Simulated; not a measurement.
# BeCl4, B3LYP: a self-consistent calculation at fixed positions

Program: an electronic-structure code (development build), plane waves with its own PAW datasets. The system is an isolated atom, molecule or cluster in a periodic box.

## Input

Lengths are in Å, energies in eV and positions fractional. Keys for the starting density, mixing and convergence are left out.

```yaml
crystal:
  lattice:
    - [14.700113, 0.0, 0.0]
    - [0.0, 14.700113, 0.0]
    - [0.0, 0.0, 14.700113]
  atoms:
    - { symbol: Be, position: [0.5, 0.5, 0.5] }
    - { symbol: Cl, position: [0.634725277, 0.5, 0.5] }
    - { symbol: Cl, position: [0.5, 0.634725277, 0.5] }
    - { symbol: Cl, position: [0.365274723, 0.5, 0.5] }
    - { symbol: Cl, position: [0.5, 0.365274723, 0.5] }
kpoints:
  mp_grid: { grid: [1, 1, 1], shift: [0, 0, 0] }
magnetization:
  spin_polarized: false
scf:
  occupations: { method: gaussian, width: 0.0942 }
hamiltonian:
  pseudopotentials: { kind: paw }
  xc: b3lyp
basis:
  ecutwfc: 420
```

## Result

- Free energy: -4434.6968 eV per cell, -886.9394 eV per atom (its zero depends on the PAW datasets)
- Valence electrons: 30
- k-points at the start of the run: 1
- Spin: not polarised

Electrons near each atom are the smooth valence density's integral over a sphere (radii in Å: Be 1.31, Cl 1.28). The spheres may overlap, only waves up to 11 Å⁻¹ are summed, and the values aren't ionic charges.

| Atom | Electrons |
|---|---|
| Be 1 | 2.81 |
| Cl 2 | 6.11 |
| Cl 3 | 6.11 |
| Cl 4 | 6.11 |
| Cl 5 | 6.11 |

Long-wave Fourier components of the smooth valence density, as its integral over the cell times exp(-iG·r), in electrons:

| h k l | d, Å | Re | Im |
|---|---|---|---|
| 0 0 1 | 14.700 | -29.0 | 0.00 |
| 0 1 0 | 14.700 | -24.4 | 0.00 |
| 1 0 0 | 14.700 | -24.4 | 0.00 |
| 0 1 1 | 10.395 | 23.6 | 0.00 |
| 0 1 -1 | 10.395 | 23.6 | 0.00 |
| 1 0 1 | 10.395 | 23.6 | 0.00 |
| 1 0 -1 | 10.395 | 23.6 | 0.00 |
| 1 1 0 | 10.395 | 19.2 | 0.00 |
| 1 -1 0 | 10.395 | 19.2 | 0.00 |
| 1 1 1 | 8.487 | -18.6 | 0.00 |
| 1 1 -1 | 8.487 | -18.6 | 0.00 |
| 1 -1 1 | 8.487 | -18.6 | 0.00 |
| 1 -1 -1 | 8.487 | -18.6 | 0.00 |
| 0 0 2 | 7.350 | 26.3 | 0.00 |

This state isn't known to be the ground state.
